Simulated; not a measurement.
# Sr2PFeO6, r2SCAN: a self-consistent calculation at fixed positions

Program: an electronic-structure code (development build), plane waves with its own PAW datasets. The cell is a known structure type with other elements put in, at an estimated volume. It was generated, and needn't be a real material.

## Input

Lengths are in Å, energies in eV and positions fractional. Keys for the starting density, mixing and convergence are left out.

```yaml
crystal:
  lattice:
    - [0.0, 5.33786301, 0.0]
    - [5.33786301, 0.0, 0.0]
    - [2.6689315, 2.6689315, -3.88265367]
  atoms:
    - { symbol: Sr, position: [0.258, 0.758, 0.484] }
    - { symbol: Sr, position: [0.758, 0.258, 0.484] }
    - { symbol: P, position: [0.001, 0.001, 0.998] }
    - { symbol: Fe, position: [0.496, 0.496, 0.008], spin: 4.0 }
    - { symbol: O, position: [0.767, 0.767, 0.466] }
    - { symbol: O, position: [0.232, 0.232, 0.536] }
    - { symbol: O, position: [0.263, 0.263, 0.956] }
    - { symbol: O, position: [0.263, 0.781, 0.956] }
    - { symbol: O, position: [0.781, 0.781, 0.956] }
    - { symbol: O, position: [0.781, 0.263, 0.956] }
kpoints:
  mp_grid: { grid: [4, 4, 5], shift: [0.0, 0.0, 0.5] }
magnetization:
  spin_polarized: true
scf:
  occupations: { method: fermi_dirac, width: 0.0153 }
hamiltonian:
  pseudopotentials: { kind: paw }
  xc: r2scan
basis:
  ecutwfc: 500
```

## Result

- Free energy: -15775.4064 eV per cell, -1577.5406 eV per atom (its zero depends on the PAW datasets)
- Energy extrapolated to zero smearing: -15775.4064 eV per cell
- Valence electrons: 77
- k-points at the start of the run: 27
- Spin: collinear
- Total spin moment of the cell: about 5.0 μB

Electrons near each atom are the smooth valence density's integral over a sphere (radii in Å: Sr 1.40, P 1.39, Fe 1.40, O 0.95). The spheres may overlap, only waves up to 11 Å⁻¹ are summed, and the values aren't ionic charges. The spin moments are the program's own, from other spheres that don't overlap.

| Atom | Electrons | Spin moment, μB |
|---|---|---|
| Sr 1 | 8.09 | 0.00 |
| Sr 2 | 8.09 | 0.00 |
| P 3 | 6.68 | 0.04 |
| Fe 4 | 15.89 | 3.84 |
| O 5 | 5.77 | 0.06 |
| O 6 | 5.80 | 0.15 |
| O 7 | 5.79 | 0.13 |
| O 8 | 5.79 | 0.13 |
| O 9 | 5.79 | 0.13 |
| O 10 | 5.79 | 0.13 |

Long-wave Fourier components of the smooth valence density, as its integral over the cell times exp(-iG·r), in electrons:

| h k l | d, Å | Re | Im |
|---|---|---|---|
| 0 1 0 | 4.399 | -8.03 | -0.52 |
| 0 1 1 | 4.399 | -8.03 | 0.52 |
| 1 0 0 | 4.399 | -8.03 | -0.52 |
| 1 0 1 | 4.399 | -8.03 | 0.52 |
| 0 0 1 | 3.883 | 12.6 | 3.85 |
| 1 1 1 | 3.774 | 13.0 | 0.00 |
| 1 -1 0 | 3.774 | 13.0 | 0.00 |
| 1 1 0 | 2.706 | 11.5 | -0.32 |
| 1 1 2 | 2.706 | 11.5 | 0.32 |
| 1 -1 1 | 2.706 | 11.5 | 0.32 |
| 1 -1 -1 | 2.706 | 11.5 | -0.32 |
| 0 2 1 | 2.669 | 11.2 | 0.00 |
| 2 0 1 | 2.669 | 11.2 | 0.00 |
| 0 1 2 | 2.329 | -10.5 | 1.10 |

This state isn't known to be the ground state.
